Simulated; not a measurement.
# AsIY2, PBE: a self-consistent calculation at fixed positions

Program: an electronic-structure code (development build), plane waves with its own PAW datasets. The cell is a known structure type with other elements put in, then strained and with its atoms displaced. It was generated, and needn't be a real material.

## Input

Lengths are in Å, energies in eV and positions fractional. Keys for the starting density, mixing and convergence are left out.

```yaml
crystal:
  lattice:
    - [2.265936, 4.017589, -0.100891]
    - [-2.138513, 3.944021, -0.143832]
    - [-2.108427, 1.051396, 7.721525]
  atoms:
    - { symbol: As, position: [0.481762, 0.042073, 0.4718] }
    - { symbol: I, position: [0.9408, 0.037368, 0.011303] }
    - { symbol: "Y", position: [0.35859, 0.495188, 0.71367] }
    - { symbol: "Y", position: [0.823355, 0.407529, 0.2862] }
kpoints:
  mp_grid: { grid: [5, 5, 3], shift: [0.5, 0.5, 0.5] }
magnetization:
  spin_polarized: false
scf:
  occupations: { method: fermi_dirac }
  lower_state_search: "off"
hamiltonian:
  pseudopotentials: { kind: paw }
  xc: pbe
basis:
  ecutwfc: 420
```

## Result

- Free energy: -20069.6330 eV per cell, -5017.4082 eV per atom (its zero depends on the PAW datasets)
- Energy extrapolated to zero smearing: -20069.5638 eV per cell
- Valence electrons: 54
- k-points at the start of the run: 38
- Spin: not polarised

Electrons near each atom are the smooth valence density's integral over a sphere (radii in Å: As 1.40, I 1.40, Y 1.40). The spheres may overlap, only waves up to 11 Å⁻¹ are summed, and the values aren't ionic charges.

| Atom | Electrons |
|---|---|
| As 1 | 14.06 |
| I 2 | 15.16 |
| Y 3 | 8.76 |
| Y 4 | 8.83 |

Long-wave Fourier components of the smooth valence density, as its integral over the cell times exp(-iG·r), in electrons:

| h k l | d, Å | Re | Im |
|---|---|---|---|
| 0 0 1 | 7.771 | -2.82 | -3.59 |
| 1 1 0 | 3.958 | 5.46 | 2.06 |
| 0 0 2 | 3.886 | 11.1 | 2.33 |
| 1 0 0 | 3.845 | -1.51 | 3.95 |
| 0 1 1 | 3.720 | -0.69 | -2.76 |
| 1 0 -1 | 3.718 | 12.0 | 11.0 |
| 1 1 1 | 3.692 | 11.1 | 4.45 |
| 0 1 0 | 3.662 | 10.8 | -9.50 |
| 1 1 -1 | 3.382 | 30.4 | -3.72 |
| 1 0 1 | 3.227 | 29.6 | 0.18 |
| 0 1 2 | 3.115 | 30.0 | 0.33 |
| 0 1 -1 | 3.015 | 5.79 | 4.19 |
| 1 0 -2 | 3.013 | 3.78 | 4.31 |
| 1 1 2 | 2.936 | 0.93 | -2.26 |

This state isn't known to be the ground state.
